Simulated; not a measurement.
# K2Au2S2, PBE: a self-consistent calculation at fixed positions

Program: an electronic-structure code (development build), plane waves with its own PAW datasets. The cell is strained, with displaced atoms. It was generated, and needn't be a real material.

## Input

Lengths are in Å, energies in eV and positions fractional. Keys for the starting density, mixing and convergence are left out.

```yaml
crystal:
  lattice:
    - [2.914922, 3.63802, -0.02915]
    - [3.19552, -3.863356, -0.079572]
    - [0.112447, -0.041879, -6.468116]
  atoms:
    - { symbol: K, position: [0.416213, 0.648871, 0.743361] }
    - { symbol: K, position: [0.616676, 0.324808, 0.275524] }
    - { symbol: Au, position: [0.02194, 0.995295, 0.026076] }
    - { symbol: Au, position: [0.005619, 0.987218, 0.505556] }
    - { symbol: S, position: [0.804484, 0.227245, 0.745071] }
    - { symbol: S, position: [0.220591, 0.781753, 0.224157] }
kpoints:
  mp_grid: { grid: [4, 4, 3], shift: [0.5, 0.0, 0.5] }
magnetization:
  spin_polarized: false
scf:
  occupations: { method: methfessel_paxton, width: 0.2479 }
  lower_state_search: "off"
hamiltonian:
  pseudopotentials: { kind: paw }
  xc: pbe
basis:
  ecutwfc: 420
```

## Result

- Free energy: -31181.5651 eV per cell, -5196.9275 eV per atom (its zero depends on the PAW datasets)
- Energy extrapolated to zero smearing: -31181.5651 eV per cell
- Valence electrons: 68
- k-points at the start of the run: 24
- Spin: not polarised

Electrons near each atom are the smooth valence density's integral over a sphere (radii in Å: K 1.40, Au 1.40, S 1.32). The spheres may overlap, only waves up to 11 Å⁻¹ are summed, and the values aren't ionic charges.

| Atom | Electrons |
|---|---|
| K 1 | 7.87 |
| K 2 | 7.88 |
| Au 3 | 18.23 |
| Au 4 | 17.95 |
| S 5 | 5.44 |
| S 6 | 5.91 |

Long-wave Fourier components of the smooth valence density, as the integral over the cell of the density times exp(-iG·r), in electrons:

| h k l | d, Å | Re | Im |
|---|---|---|---|
| 0 0 1 | 6.465 | -1.11 | -2.00 |
| 0 1 0 | 4.907 | 25.6 | 1.06 |
| 1 0 0 | 4.564 | 21.8 | -1.68 |
| 0 1 1 | 3.977 | -2.41 | -2.26 |
| 0 1 -1 | 3.844 | 3.54 | 3.55 |
| 1 0 1 | 3.762 | 0.49 | -4.59 |
| 1 -1 0 | 3.743 | 19.7 | -3.38 |
| 1 0 -1 | 3.696 | 0.78 | -0.60 |
| 1 -1 -1 | 3.255 | 12.8 | -0.70 |
| 0 0 2 | 3.232 | 7.78 | -4.82 |
| 1 -1 1 | 3.223 | -13.5 | 0.23 |
| 1 1 0 | 3.047 | 38.1 | -1.49 |
| 1 1 1 | 2.794 | 2.90 | -3.27 |
| 0 1 2 | 2.744 | 27.3 | -3.29 |

This state isn't known to be the ground state.
